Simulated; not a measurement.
# K, r2SCAN: a self-consistent calculation at fixed positions

Program: an electronic-structure code (development build), plane waves with its own PAW datasets. The cell matches entry 9011970 of the Crystallography Open Database, at 1.010 times its volume per atom.

## Input

Lengths are in Å, energies in eV and positions fractional. Keys for the starting density, mixing and convergence are left out.

```yaml
crystal:
  lattice:
    - [-2.67291932, 2.67291932, 2.67291932]
    - [2.67291932, -2.67291932, 2.67291932]
    - [2.67291932, 2.67291932, -2.67291932]
  atoms:
    - { symbol: K, position: [0.0, 0.0, 0.0] }
kpoints:
  mp_grid: { grid: [5, 5, 5], shift: [0.5, 0.5, 0.5] }
magnetization:
  spin_polarized: false
scf:
  occupations: { method: fermi_dirac }
  lower_state_search: "off"
hamiltonian:
  pseudopotentials: { kind: paw }
  xc: r2scan
basis:
  ecutwfc: 500
```

## Result

- Free energy: -1542.4709 eV per cell, -1542.4709 eV per atom (its zero depends on the PAW datasets)
- Energy extrapolated to zero smearing: -1542.4540 eV per cell
- Valence electrons: 9
- k-points at the start of the run: 10
- Spin: not polarised

Electrons near each atom are the smooth valence density's integral over a sphere (radii in Å: K 1.40). The spheres may overlap, only waves up to 11 Å⁻¹ are summed, and the values aren't ionic charges.

| Atom | Electrons |
|---|---|
| K 1 | 7.79 |

Long-wave Fourier components of the smooth valence density, as its integral over the cell times exp(-iG·r), in electrons:

| h k l | d, Å | Re | Im |
|---|---|---|---|
| 0 0 1 | 3.780 | 5.94 | 0.00 |
| 0 1 0 | 3.780 | 5.94 | 0.00 |
| 0 1 -1 | 3.780 | 5.94 | 0.00 |
| 1 0 0 | 3.780 | 5.94 | 0.00 |
| 1 0 -1 | 3.780 | 5.94 | 0.00 |
| 1 -1 0 | 3.780 | 5.94 | 0.00 |
| 1 1 -1 | 2.673 | 4.53 | 0.00 |
| 1 -1 1 | 2.673 | 4.53 | 0.00 |
| 1 -1 -1 | 2.673 | 4.53 | 0.00 |
| 0 1 1 | 2.182 | 3.45 | 0.00 |
| 0 1 -2 | 2.182 | 3.45 | 0.00 |
| 0 2 -1 | 2.182 | 3.45 | 0.00 |
| 1 0 1 | 2.182 | 3.45 | 0.00 |
| 1 0 -2 | 2.182 | 3.45 | 0.00 |

This state isn't known to be the ground state.
